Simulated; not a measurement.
# Ca2Cu6O8, PBE: a self-consistent calculation at fixed positions

Program: an electronic-structure code (development build), plane waves with its own PAW datasets. The cell is a known structure type with other elements put in, then strained and with its atoms displaced. It was generated, and needn't be a real material.

## Input

Lengths are in Å, energies in eV and positions fractional. Keys for the starting density, mixing and convergence are left out.

```yaml
crystal:
  lattice:
    - [5.351852, 0.122471, -0.086602]
    - [0.122471, 5.984247, 0.078501]
    - [-0.086602, 0.078501, 5.417487]
  atoms:
    - { symbol: Ca, position: [0.996837, 0.995634, 0.99027] }
    - { symbol: Ca, position: [0.487133, 0.500617, 0.494338] }
    - { symbol: Cu, position: [0.255572, 0.995183, 0.499207] }
    - { symbol: Cu, position: [0.504314, 0.749041, 0.99991] }
    - { symbol: Cu, position: [0.753465, 0.999011, 0.50547] }
    - { symbol: Cu, position: [0.510008, 0.251274, 0.002579] }
    - { symbol: Cu, position: [0.001426, 0.49912, 0.749103] }
    - { symbol: Cu, position: [0.001456, 0.508012, 0.248336] }
    - { symbol: O, position: [0.248676, 0.244713, 0.251888] }
    - { symbol: O, position: [0.246134, 0.747425, 0.751929] }
    - { symbol: O, position: [0.74269, 0.744222, 0.258666] }
    - { symbol: O, position: [0.735473, 0.242609, 0.750705] }
    - { symbol: O, position: [0.750764, 0.748928, 0.754604] }
    - { symbol: O, position: [0.75072, 0.248127, 0.255903] }
    - { symbol: O, position: [0.256832, 0.248851, 0.745347] }
    - { symbol: O, position: [0.259718, 0.747539, 0.258234] }
kpoints:
  mp_grid: { grid: [4, 3, 4], shift: [0.5, 0.0, 0.5] }
magnetization:
  spin_polarized: false
scf:
  occupations: { method: fermi_dirac }
  lower_state_search: "off"
hamiltonian:
  pseudopotentials: { kind: paw }
  xc: pbe
basis:
  ecutwfc: 420
```

## Result

- Free energy: -47922.6251 eV per cell, -2995.1641 eV per atom (its zero depends on the PAW datasets)
- Energy extrapolated to zero smearing: -47922.5151 eV per cell
- Valence electrons: 182
- k-points at the start of the run: 24
- Spin: not polarised

Electrons near each atom are the smooth valence density's integral over a sphere (radii in Å: Ca 1.40, Cu 1.40, O 0.95). The spheres may overlap, only waves up to 11 Å⁻¹ are summed, and the values aren't ionic charges.

| Atom | Electrons |
|---|---|
| Ca 1 | 8.66 |
| Ca 2 | 8.75 |
| Cu 3 | 18.87 |
| Cu 4 | 19.39 |
| Cu 5 | 18.86 |
| Cu 6 | 19.43 |
| Cu 7 | 18.80 |
| Cu 8 | 18.83 |
| O 9 | 5.63 |
| O 10 | 5.66 |
| O 11 | 5.66 |
| O 12 | 5.66 |
| O 13 | 5.66 |
| O 14 | 5.65 |
| O 15 | 5.64 |
| O 16 | 5.66 |

Long-wave Fourier components of the smooth valence density, as its integral over the cell times exp(-iG·r), in electrons:

| h k l | d, Å | Re | Im |
|---|---|---|---|
| 0 1 0 | 5.978 | -0.11 | 1.67 |
| 0 0 1 | 5.414 | -0.78 | 0.46 |
| 1 0 0 | 5.346 | -1.19 | 0.73 |
| 1 1 0 | 4.075 | -17.3 | 2.11 |
| 0 1 1 | 4.071 | -17.9 | 0.97 |
| 0 1 -1 | 3.957 | -19.1 | -1.67 |
| 1 -1 0 | 3.901 | -19.1 | -0.03 |
| 1 0 -1 | 3.868 | -17.1 | 1.36 |
| 1 0 1 | 3.743 | -18.3 | 3.05 |
| 1 1 -1 | 3.265 | 1.73 | -0.24 |
| 1 1 1 | 3.247 | -0.79 | -0.12 |
| 1 -1 -1 | 3.231 | 0.93 | -0.73 |
| 1 -1 1 | 3.102 | -0.57 | -0.41 |
| 0 2 0 | 2.989 | 4.54 | -1.47 |

This state isn't known to be the ground state.
